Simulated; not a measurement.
# MoCo, PBE: a self-consistent calculation at fixed positions

Program: an electronic-structure code (development build), plane waves with its own PAW datasets. The system is an isolated atom, molecule or cluster in a periodic box.

## Input

Lengths are in Å, energies in eV and positions fractional. Keys for the starting density, mixing and convergence are left out.

```yaml
crystal:
  lattice:
    - [10.889648, 0.0, 0.0]
    - [0.0, 9.942886, 0.0]
    - [0.0, 0.0, 11.428199]
  atoms:
    - { symbol: Mo, position: [0.417592168, 0.447637672, 0.616776885], spin: 6.0 }
    - { symbol: Co, position: [0.582407832, 0.552362328, 0.383223115], spin: 3.0 }
kpoints:
  mp_grid: { grid: [1, 1, 1], shift: [0.0, 0.0, 0.0] }
magnetization:
  spin_polarized: true
scf:
  occupations: { method: fermi_dirac, width: 0.0402 }
hamiltonian:
  pseudopotentials: { kind: paw }
  xc: pbe
basis:
  ecutwfc: 420
```

## Result

- Free energy: -10071.6627 eV per cell, -5035.8314 eV per atom (its zero depends on the PAW datasets)
- Energy extrapolated to zero smearing: -10071.6600 eV per cell
- Valence electrons: 31
- k-points at the start of the run: 1
- Spin: collinear
- Total spin moment of the cell: about 3.0 μB

Electrons near each atom are the smooth valence density's integral over a sphere (radii in Å: Mo 1.40, Co 1.39). The spheres may overlap, only waves up to 11 Å⁻¹ are summed, and the values aren't ionic charges. The spin moments are the program's own, from other spheres that don't overlap.

| Atom | Electrons | Spin moment, μB |
|---|---|---|
| Mo 1 | 12.18 | 4.44 |
| Co 2 | 15.76 | -2.41 |

Long-wave Fourier components of the smooth valence density, as its integral over the cell times exp(-iG·r), in electrons:

| h k l | d, Å | Re | Im |
|---|---|---|---|
| 0 0 1 | 11.428 | -22.3 | -2.28 |
| 1 0 0 | 10.890 | -25.9 | 1.69 |
| 0 1 0 | 9.943 | -27.9 | 1.11 |
| 1 0 1 | 7.884 | 28.0 | 0.76 |
| 1 0 -1 | 7.884 | 9.22 | -3.43 |
| 0 1 1 | 7.501 | 26.2 | 1.41 |
| 0 1 -1 | 7.501 | 14.0 | -3.17 |
| 1 1 0 | 7.343 | 18.9 | -2.72 |
| 1 -1 0 | 7.343 | 27.9 | -0.68 |
| 1 1 1 | 6.178 | -27.2 | 0.42 |
| 1 1 -1 | 6.178 | 0.05 | 3.82 |
| 1 -1 1 | 6.178 | -23.5 | -1.94 |
| 1 -1 -1 | 6.178 | -16.7 | 3.00 |
| 0 0 2 | 5.714 | 2.97 | 3.86 |

This state isn't known to be the ground state.
